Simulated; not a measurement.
# ICl6Cs2, PBE: a self-consistent calculation at fixed positions

Program: an electronic-structure code (development build), plane waves with its own PAW datasets. The cell is a known structure type with other elements put in, then strained and with its atoms displaced. It was generated, and needn't be a real material.

## Input

Lengths are in Å, energies in eV and positions fractional. Keys for the starting density, mixing and convergence are left out.

```yaml
crystal:
  lattice:
    - [7.976241, 0.119075, -0.103098]
    - [-3.884998, 6.802106, 0.014392]
    - [-0.081758, -0.034024, 6.180714]
  atoms:
    - { symbol: I, position: [0.019589, 0.008238, 0.04332] }
    - { symbol: Cl, position: [0.207942, 0.825286, 0.26372] }
    - { symbol: Cl, position: [0.193333, 0.364922, 0.242845] }
    - { symbol: Cl, position: [0.660886, 0.816868, 0.26937] }
    - { symbol: Cl, position: [0.834645, 0.191236, 0.755596] }
    - { symbol: Cl, position: [0.354803, 0.176235, 0.756403] }
    - { symbol: Cl, position: [0.821278, 0.630072, 0.737962] }
    - { symbol: Cs, position: [0.346895, 0.67719, 0.740395] }
    - { symbol: Cs, position: [0.66693, 0.336561, 0.262804] }
kpoints:
  mp_grid: { grid: [3, 3, 3], shift: [0.5, 0.5, 0.5] }
magnetization:
  spin_polarized: false
scf:
  occupations: { method: fermi_dirac }
  lower_state_search: "off"
hamiltonian:
  pseudopotentials: { kind: paw }
  xc: pbe
basis:
  ecutwfc: 420
```

## Result

- Free energy: -25338.6944 eV per cell, -2815.4105 eV per atom (its zero depends on the PAW datasets)
- Energy extrapolated to zero smearing: -25338.6033 eV per cell
- Valence electrons: 77
- k-points at the start of the run: 14
- Spin: not polarised

Electrons near each atom are the smooth valence density's integral over a sphere (radii in Å: I 1.40, Cl 1.28, Cs 1.40). The spheres may overlap, only waves up to 11 Å⁻¹ are summed, and the values aren't ionic charges.

| Atom | Electrons |
|---|---|
| I 1 | 14.60 |
| Cl 2 | 6.06 |
| Cl 3 | 6.06 |
| Cl 4 | 6.05 |
| Cl 5 | 6.04 |
| Cl 6 | 6.05 |
| Cl 7 | 6.05 |
| Cs 8 | 6.67 |
| Cs 9 | 6.67 |

Long-wave Fourier components of the smooth valence density, as its integral over the cell times exp(-iG·r), in electrons:

| h k l | d, Å | Re | Im |
|---|---|---|---|
| 1 0 0 | 6.983 | 9.85 | -1.93 |
| 0 1 0 | 6.859 | 10.2 | -0.75 |
| 1 -1 0 | 6.805 | 10.9 | -1.18 |
| 0 0 1 | 6.179 | 12.0 | -3.65 |
| 1 0 -1 | 4.693 | 14.9 | 0.18 |
| 0 1 -1 | 4.615 | 10.8 | 1.09 |
| 1 -1 -1 | 4.614 | 11.3 | 3.57 |
| 0 1 1 | 4.567 | 14.2 | -5.87 |
| 1 0 1 | 4.565 | 10.6 | -4.81 |
| 1 -1 1 | 4.536 | 13.9 | -4.49 |
| 1 1 0 | 4.018 | 12.0 | -4.17 |
| 2 -1 0 | 3.986 | 12.3 | -0.68 |
| 1 -2 0 | 3.917 | 12.4 | 0.28 |
| 2 0 0 | 3.492 | -6.91 | -0.05 |

This state isn't known to be the ground state.
